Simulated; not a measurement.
# S4CoInMn, r2SCAN: a self-consistent calculation at fixed positions

Program: an electronic-structure code (development build), plane waves with its own PAW datasets. The cell is a known structure type with other elements put in, at an estimated volume. It was generated, and needn't be a real material.

## Input

Lengths are in Å, energies in eV and positions fractional. Keys for the starting density, mixing and convergence are left out.

```yaml
crystal:
  lattice:
    - [3.77266926, 0.0, 0.0]
    - [-1.88633463, 3.26722871, 0.0]
    - [0.0, 0.0, 12.26238076]
  atoms:
    - { symbol: S, position: [0.0, 0.0, 0.342] }
    - { symbol: S, position: [0.3333, 0.6667, 0.102] }
    - { symbol: Co, position: [0.3333, 0.6667, 0.286] }
    - { symbol: In, position: [0.3333, 0.6667, 0.804] }
    - { symbol: Mn, position: [0.0, 0.0, 0.537] }
    - { symbol: S, position: [0.6667, 0.3333, 0.923] }
    - { symbol: S, position: [0.3333, 0.6667, 0.611] }
kpoints:
  mp_grid: { grid: [6, 6, 2], shift: [0.0, 0.0, 0.5] }
magnetization:
  spin_polarized: false
scf:
  occupations: { method: methfessel_paxton, width: 0.0303 }
  lower_state_search: "off"
hamiltonian:
  pseudopotentials: { kind: paw }
  xc: r2scan
basis:
  ecutwfc: 500
```

## Result

- Free energy: -18269.6374 eV per cell, -2609.9482 eV per atom (its zero depends on the PAW datasets)
- Energy extrapolated to zero smearing: -18269.6371 eV per cell
- Valence electrons: 69
- k-points at the start of the run: 21
- Spin: not polarised

Electrons near each atom are the smooth valence density's integral over a sphere (radii in Å: S 1.32, Co 1.39, In 1.40, Mn 1.40). The spheres may overlap, only waves up to 11 Å⁻¹ are summed, and the values aren't ionic charges.

| Atom | Electrons |
|---|---|
| S 1 | 5.41 |
| S 2 | 4.98 |
| Co 3 | 16.68 |
| In 4 | 11.48 |
| Mn 5 | 14.40 |
| S 6 | 5.18 |
| S 7 | 5.50 |

Long-wave Fourier components of the smooth valence density, as its integral over the cell times exp(-iG·r), in electrons:

| h k l | d, Å | Re | Im |
|---|---|---|---|
| 0 0 1 | 12.262 | -11.6 | -3.03 |
| 0 0 2 | 6.131 | -7.44 | 6.60 |
| 0 0 3 | 4.088 | -3.53 | 16.9 |
| 0 1 0 | 3.267 | -1.13 | 20.8 |
| 1 0 0 | 3.267 | -1.13 | -20.8 |
| 1 -1 0 | 3.267 | -1.14 | 20.8 |
| 0 1 1 | 3.157 | -7.61 | -0.46 |
| 0 1 -1 | 3.157 | -18.5 | -4.27 |
| 1 0 1 | 3.157 | -18.5 | 4.27 |
| 1 0 -1 | 3.157 | -7.61 | 0.46 |
| 1 -1 1 | 3.157 | -7.61 | -0.46 |
| 1 -1 -1 | 3.157 | -18.5 | -4.27 |
| 0 0 4 | 3.066 | 7.86 | -27.7 |
| 0 1 2 | 2.883 | 12.5 | -20.7 |

This state isn't known to be the ground state.
